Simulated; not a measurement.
# La3V, a composed functional: a self-consistent calculation at fixed positions

Program: an electronic-structure code (development build), plane waves with its own PAW datasets. The cell is a known structure type with other elements put in, at an estimated volume. It was generated, and needn't be a real material.

## Input

Lengths are in Å, energies in eV and positions fractional. Keys for the starting density, mixing and convergence are left out.

```yaml
crystal:
  lattice:
    - [5.56234, 0.0, 0.0]
    - [0.0, 5.56234, 0.0]
    - [0.0, 0.0, 5.56234]
  atoms:
    - { symbol: La, position: [0.0, 0.5, 0.5] }
    - { symbol: La, position: [0.5, 0.0, 0.5] }
    - { symbol: La, position: [0.5, 0.5, 0.0] }
    - { symbol: V, position: [0.0, 0.0, 0.0], spin: 2.0 }
kpoints:
  mp_grid: { grid: [2, 2, 2], shift: [0, 0, 0] }
magnetization:
  spin_polarized: true
scf:
  occupations: { method: fermi_dirac }
hamiltonian:
  pseudopotentials: { kind: paw }
  xc: { preset: r2scan0, exx: 0.219 }
basis:
  ecutwfc: 500
```

## Result

The hybrid ran on the mesh above. Its free energy and density were then corrected to a 3×3×3 mesh, by adding the change that an r2SCAN run showed between the two meshes.

- Free energy: -21707.5114 eV per cell, -5426.8779 eV per atom (its zero depends on the PAW datasets)
- Valence electrons: 46
- Spin: collinear
- Total spin moment of the cell: about 1.4 μB

Electrons near each atom are the smooth valence density's integral over a sphere (radii in Å: La 1.40, V 1.40). The spheres may overlap, only waves up to 11 Å⁻¹ are summed, and the values aren't ionic charges. The spin moments are the program's own, from other spheres that don't overlap.

| Atom | Electrons | Spin moment, μB |
|---|---|---|
| La 1 | 8.07 | -0.19 |
| La 2 | 8.07 | -0.18 |
| La 3 | 8.07 | -0.19 |
| V 4 | 11.54 | 3.52 |

Long-wave Fourier components of the smooth valence density, as its integral over the cell times exp(-iG·r), in electrons:

| h k l | d, Å | Re | Im |
|---|---|---|---|
| 0 0 1 | 5.562 | 3.42 | 0.00 |
| 0 1 0 | 5.562 | 3.44 | 0.00 |
| 1 0 0 | 5.562 | 3.42 | 0.00 |
| 0 1 1 | 3.933 | 4.22 | 0.00 |
| 0 1 -1 | 3.933 | 4.22 | 0.00 |
| 1 0 1 | 3.933 | 4.16 | 0.00 |
| 1 0 -1 | 3.933 | 4.16 | 0.00 |
| 1 1 0 | 3.933 | 4.22 | 0.00 |
| 1 -1 0 | 3.933 | 4.22 | 0.00 |
| 1 1 1 | 3.211 | 21.6 | 0.00 |
| 1 1 -1 | 3.211 | 21.6 | 0.00 |
| 1 -1 1 | 3.211 | 21.6 | 0.00 |
| 1 -1 -1 | 3.211 | 21.6 | 0.00 |
| 0 0 2 | 2.781 | 17.9 | 0.00 |

A later search on this cell and these settings reached a state 16 meV per atom lower, so the state above isn't the ground state.
